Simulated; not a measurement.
# TbSe, a composed functional: a self-consistent calculation at fixed positions

Program: an electronic-structure code (development build), plane waves with its own PAW datasets. The cell is a known structure type with other elements put in, at an estimated volume. It was generated, and needn't be a real material.

## Input

Lengths are in Å, energies in eV and positions fractional. Keys for the starting density, mixing and convergence are left out.

```yaml
crystal:
  lattice:
    - [0.0, 2.855719, 2.855719]
    - [2.855719, 0.0, 2.855719]
    - [2.855719, 2.855719, 0.0]
  atoms:
    - { symbol: Tb, position: [0.0, 0.0, 0.0] }
    - { symbol: Se, position: [0.5, 0.5, 0.5] }
kpoints:
  mp_grid: { grid: [6, 6, 6], shift: [0.0, 0.0, 0.0] }
magnetization:
  spin_polarized: false
scf:
  occupations: { method: fermi_dirac }
  lower_state_search: standard
hamiltonian:
  pseudopotentials: { kind: paw }
  xc: { exchange: r2scan, correlation: pbesol }
basis:
  ecutwfc: 500
```

## Result

- Free energy: -15451.4554 eV per cell, -7725.7277 eV per atom (its zero depends on the PAW datasets)
- Energy extrapolated to zero smearing: -15451.3851 eV per cell
- Valence electrons: 35
- k-points at the start of the run: 112 (the crystal's symmetry wasn't imposed)
- Spin: not polarised

Electrons near each atom are the smooth valence density's integral over a sphere (radii in Å: Tb 1.40, Se 1.40). The spheres may overlap, only waves up to 11 Å⁻¹ are summed, and the values aren't ionic charges.

| Atom | Electrons |
|---|---|
| Tb 1 | 16.82 |
| Se 2 | 15.32 |

Long-wave Fourier components of the smooth valence density, as its integral over the cell times exp(-iG·r), in electrons:

| h k l | d, Å | Re | Im |
|---|---|---|---|
| 0 1 0 | 3.297 | 0.81 | 0.00 |
| 1 0 0 | 3.297 | 0.82 | 0.00 |
| 0 0 1 | 3.297 | 0.82 | 0.00 |
| 1 1 1 | 3.297 | 0.82 | 0.00 |
| 0 1 1 | 2.856 | 21.8 | 0.00 |
| 1 0 1 | 2.856 | 21.8 | 0.00 |
| 1 1 0 | 2.856 | 21.8 | 0.00 |
| 1 -1 0 | 2.019 | 15.6 | 0.00 |
| 0 1 -1 | 2.019 | 15.6 | 0.00 |
| 1 0 -1 | 2.019 | 15.6 | 0.00 |
| 1 2 1 | 2.019 | 15.6 | 0.00 |
| 2 1 1 | 2.019 | 15.6 | 0.00 |
| 1 1 2 | 2.019 | 15.6 | 0.00 |
| 0 2 1 | 1.722 | -0.38 | 0.00 |

This state isn't known to be the ground state.
